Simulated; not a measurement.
# Ba3B2Al2, LDA with spin-orbit coupling: a self-consistent calculation at fixed positions

Program: an electronic-structure code (development build), plane waves with its own PAW datasets. The cell is a known structure type with other elements put in, at an estimated volume. It was generated, and needn't be a real material.

## Input

Lengths are in Å, energies in eV and positions fractional. Keys for the starting density, mixing and convergence are left out.

```yaml
crystal:
  lattice:
    - [0.0, 0.0, 4.847843]
    - [4.011087, 0.0, 0.0]
    - [2.005543, 9.335986, -2.423921]
  atoms:
    - { symbol: Ba, position: [0.0, 0.5, 0.0] }
    - { symbol: B, position: [0.3665, 0.6335, 0.733] }
    - { symbol: B, position: [0.6335, 0.3665, 0.267] }
    - { symbol: Al, position: [0.4357, 0.0643, 0.8714] }
    - { symbol: Al, position: [0.5643, 0.9357, 0.1286] }
    - { symbol: Ba, position: [0.185, 0.815, 0.37] }
    - { symbol: Ba, position: [0.815, 0.185, 0.63] }
kpoints:
  mp_grid: { grid: [4, 5, 2], shift: [0.5, 0.0, 0.0] }
magnetization:
  noncollinear: true
  spin_orbit: true
scf:
  occupations: { method: fermi_dirac }
hamiltonian:
  pseudopotentials: { kind: paw_fr }
  xc: lda
basis:
  ecutwfc: 420
```

## Result

- Free energy: -18675.6687 eV per cell, -2667.9527 eV per atom (its zero depends on the PAW datasets)
- Energy extrapolated to zero smearing: -18675.5581 eV per cell
- Valence electrons: 42
- k-points at the start of the run: 20
- Spin: spinor wavefunctions, with every site's spin moment under 0.01 μB

Electrons near each atom are the smooth valence density's integral over a sphere (radii in Å: Ba 1.40, B 1.15, Al 1.40). The spheres may overlap, only waves up to 11 Å⁻¹ are summed, and the values aren't ionic charges.

| Atom | Electrons |
|---|---|
| Ba 1 | 7.44 |
| B 2 | 2.33 |
| B 3 | 2.33 |
| Al 4 | 2.19 |
| Al 5 | 2.19 |
| Ba 6 | 7.40 |
| Ba 7 | 7.40 |

Long-wave Fourier components of the smooth valence density, as its integral over the cell times exp(-iG·r), in electrons:

| h k l | d, Å | Re | Im |
|---|---|---|---|
| 0 0 1 | 9.336 | -0.21 | 0.00 |
| 1 0 0 | 4.692 | 4.99 | 0.00 |
| 1 0 -1 | 4.692 | 4.99 | 0.00 |
| 0 0 2 | 4.668 | 0.69 | 0.00 |
| 0 1 0 | 3.922 | -1.57 | 0.00 |
| 0 1 1 | 3.922 | -1.57 | 0.00 |
| 1 0 1 | 3.825 | -1.91 | 0.00 |
| 1 0 -2 | 3.825 | -1.91 | 0.00 |
| 0 1 2 | 3.372 | -8.69 | 0.00 |
| 0 1 -1 | 3.372 | -8.70 | 0.00 |
| 0 0 3 | 3.112 | 9.57 | 0.00 |
| 1 1 0 | 3.090 | 5.35 | 0.00 |
| 1 -1 -1 | 3.090 | 5.34 | 0.00 |
| 1 0 2 | 2.958 | 10.8 | 0.00 |

This state isn't known to be the ground state.
